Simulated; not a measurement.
# PrO3Co, a composed functional: a self-consistent calculation at fixed positions

Program: an electronic-structure code (development build), plane waves with its own PAW datasets. The cell is strained, with displaced atoms. It was generated, and needn't be a real material.

## Input

Lengths are in Å, energies in eV and positions fractional. Keys for the starting density, mixing and convergence are left out.

```yaml
crystal:
  lattice:
    - [3.890956, 0.002013, -0.078913]
    - [0.002013, 3.723447, -0.002722]
    - [-0.078913, -0.002722, 3.939593]
  atoms:
    - { symbol: Pr, position: [0.994296, 0.993028, 0.993467] }
    - { symbol: O, position: [0.499302, 0.501212, 0.99283] }
    - { symbol: O, position: [0.991351, 0.493217, 0.494501] }
    - { symbol: O, position: [0.495879, 0.996458, 0.505816] }
    - { symbol: Co, position: [0.498873, 0.503039, 0.498854] }
kpoints:
  mp_grid: { grid: [5, 5, 5], shift: [0.0, 0.0, 0.0] }
magnetization:
  spin_polarized: false
scf:
  occupations: { method: fermi_dirac }
  lower_state_search: standard
hamiltonian:
  pseudopotentials: { kind: paw }
  xc: { exchange: r2scan, correlation: pbe }
basis:
  ecutwfc: 500
```

## Result

- Free energy: -13787.6029 eV per cell, -2757.5206 eV per atom (its zero depends on the PAW datasets)
- Energy extrapolated to zero smearing: -13787.4483 eV per cell
- Valence electrons: 48
- k-points at the start of the run: 63
- Spin: not polarised

Electrons near each atom are the smooth valence density's integral over a sphere (radii in Å: Pr 1.40, O 0.95, Co 1.39). The spheres may overlap, only waves up to 11 Å⁻¹ are summed, and the values aren't ionic charges.

| Atom | Electrons |
|---|---|
| Pr 1 | 10.15 |
| O 2 | 5.71 |
| O 3 | 5.72 |
| O 4 | 5.77 |
| Co 5 | 17.74 |

Long-wave Fourier components of the smooth valence density, as the integral over the cell of the density times exp(-iG·r), in electrons:

| h k l | d, Å | Re | Im |
|---|---|---|---|
| 0 0 1 | 3.937 | -11.5 | 0.46 |
| 1 0 0 | 3.889 | -11.5 | 0.30 |
| 0 1 0 | 3.723 | -11.5 | 0.51 |
| 1 0 -1 | 2.824 | 12.8 | 0.34 |
| 1 0 1 | 2.713 | 12.3 | -0.10 |
| 0 1 -1 | 2.707 | 12.3 | -0.29 |
| 0 1 1 | 2.703 | 12.2 | 0.49 |
| 1 1 0 | 2.691 | 12.2 | -0.40 |
| 1 -1 0 | 2.688 | 12.2 | 0.26 |
| 1 1 -1 | 2.252 | 3.38 | 0.69 |
| 1 -1 -1 | 2.248 | 3.37 | -0.42 |
| 1 -1 1 | 2.193 | 3.05 | 0.00 |
| 1 1 1 | 2.192 | 3.00 | 1.06 |
| 0 0 2 | 1.969 | 20.5 | 0.58 |

This state isn't known to be the ground state. Spin polarisation was switched off, and a magnetic state may lie much lower.
